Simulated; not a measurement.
# SrAg, a composed functional: a self-consistent calculation at fixed positions

Program: an electronic-structure code (development build), plane waves with its own PAW datasets. The cell is a known structure type with other elements put in, at an estimated volume, with no exact symmetry. It was generated, and needn't be a real material.

## Input

Lengths are in Å, energies in eV and positions fractional. Keys for the starting density, mixing and convergence are left out.

```yaml
crystal:
  lattice:
    - [3.76885466, -0.02285877, -0.0227406]
    - [-0.02285877, 3.89953737, 0.06687046]
    - [-0.0227406, 0.06687046, 3.79255777]
  atoms:
    - { symbol: Sr, position: [0.993389, 0.996329, 0.017503] }
    - { symbol: Ag, position: [0.519405, 0.505336, 0.520563] }
kpoints:
  mp_grid: { grid: [5, 5, 5], shift: [0.5, 0.5, 0.5] }
magnetization:
  spin_polarized: false
scf:
  occupations: { method: fermi_dirac }
  lower_state_search: "off"
hamiltonian:
  pseudopotentials: { kind: paw }
  xc: { exchange: r2scan, correlation: pbe }
basis:
  ecutwfc: 500
```

## Result

- Free energy: -11158.5216 eV per cell, -5579.2608 eV per atom (its zero depends on the PAW datasets)
- Energy extrapolated to zero smearing: -11158.5121 eV per cell
- Valence electrons: 29
- k-points at the start of the run: 63
- Spin: not polarised

Electrons near each atom are the smooth valence density's integral over a sphere (radii in Å: Sr 1.40, Ag 1.40). The spheres may overlap, only waves up to 11 Å⁻¹ are summed, and the values aren't ionic charges.

| Atom | Electrons |
|---|---|
| Sr 1 | 8.05 |
| Ag 2 | 18.06 |

Long-wave Fourier components of the smooth valence density, as its integral over the cell times exp(-iG·r), in electrons:

| h k l | d, Å | Re | Im |
|---|---|---|---|
| 0 1 0 | 3.898 | -8.86 | 0.64 |
| 0 0 1 | 3.791 | -8.71 | 1.25 |
| 1 0 0 | 3.768 | -8.68 | 2.02 |
| 0 1 1 | 2.766 | 15.8 | -2.28 |
| 1 -1 0 | 2.725 | 15.7 | -0.96 |
| 1 1 0 | 2.694 | 15.4 | -1.54 |
| 1 0 -1 | 2.688 | 15.5 | 0.69 |
| 0 1 -1 | 2.671 | 15.4 | 1.62 |
| 1 0 1 | 2.657 | 15.0 | -3.12 |
| 1 -1 -1 | 2.248 | -6.56 | 0.00 |
| 1 1 1 | 2.212 | -6.08 | 2.52 |
| 1 1 -1 | 2.180 | -6.42 | 0.75 |
| 1 -1 1 | 2.179 | -6.18 | 1.74 |
| 0 2 0 | 1.949 | 10.2 | -0.45 |

This state isn't known to be the ground state.
